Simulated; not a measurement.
# Ni2Te4, r2SCAN: a self-consistent calculation at fixed positions

Program: an electronic-structure code (development build), plane waves with its own PAW datasets. The cell is a known structure type with other elements put in, at an estimated volume. It was generated, and needn't be a real material.

## Input

Lengths are in Å, energies in eV and positions fractional. Keys for the starting density, mixing and convergence are left out.

```yaml
crystal:
  lattice:
    - [5.263162, 0.0, 0.0]
    - [0.0, 6.370002, 0.0]
    - [0.0, 0.0, 3.990315]
  atoms:
    - { symbol: Ni, position: [0.0, 0.0, 0.0] }
    - { symbol: Ni, position: [0.5, 0.5, 0.5] }
    - { symbol: Te, position: [0.2181, 0.3676, 0.0] }
    - { symbol: Te, position: [0.7819, 0.6324, 0.0] }
    - { symbol: Te, position: [0.7181, 0.1324, 0.5] }
    - { symbol: Te, position: [0.2819, 0.8676, 0.5] }
kpoints:
  mp_grid: { grid: [4, 3, 5], shift: [0.0, 0.0, 0.0] }
magnetization:
  spin_polarized: false
scf:
  occupations: { method: fermi_dirac, width: 0.096 }
  lower_state_search: "off"
hamiltonian:
  pseudopotentials: { kind: paw }
  xc: r2scan
basis:
  ecutwfc: 500
```

## Result

- Free energy: -39670.7766 eV per cell, -6611.7961 eV per atom (its zero depends on the PAW datasets)
- Energy extrapolated to zero smearing: -39670.7094 eV per cell
- Valence electrons: 100
- k-points at the start of the run: 18
- Spin: not polarised

Electrons near each atom are the smooth valence density's integral over a sphere (radii in Å: Ni 1.38, Te 1.40). The spheres may overlap, only waves up to 11 Å⁻¹ are summed, and the values aren't ionic charges.

| Atom | Electrons |
|---|---|
| Ni 1 | 17.71 |
| Ni 2 | 17.71 |
| Te 3 | 14.15 |
| Te 4 | 14.15 |
| Te 5 | 14.15 |
| Te 6 | 14.15 |

Long-wave Fourier components of the smooth valence density, as the integral over the cell of the density times exp(-iG·r), in electrons:

| h k l | d, Å | Re | Im |
|---|---|---|---|
| 1 1 0 | 4.057 | 24.4 | 0.00 |
| 1 -1 0 | 4.057 | 24.4 | 0.00 |
| 0 1 1 | 3.382 | 1.08 | 0.00 |
| 0 1 -1 | 3.382 | 1.08 | 0.00 |
| 0 2 0 | 3.185 | 24.4 | 0.00 |
| 1 0 1 | 3.180 | 35.9 | 0.00 |
| 1 0 -1 | 3.180 | 35.9 | 0.00 |
| 1 1 1 | 2.845 | -25.8 | 0.00 |
| 1 1 -1 | 2.845 | -25.8 | 0.00 |
| 1 -1 1 | 2.845 | 25.8 | 0.00 |
| 1 -1 -1 | 2.845 | 25.8 | 0.00 |
| 1 2 0 | 2.725 | 33.5 | 0.00 |
| 1 -2 0 | 2.725 | -33.5 | 0.00 |
| 2 0 0 | 2.632 | -5.21 | 0.00 |

This state isn't known to be the ground state. Spin polarisation was switched off, and a magnetic state may lie much lower.
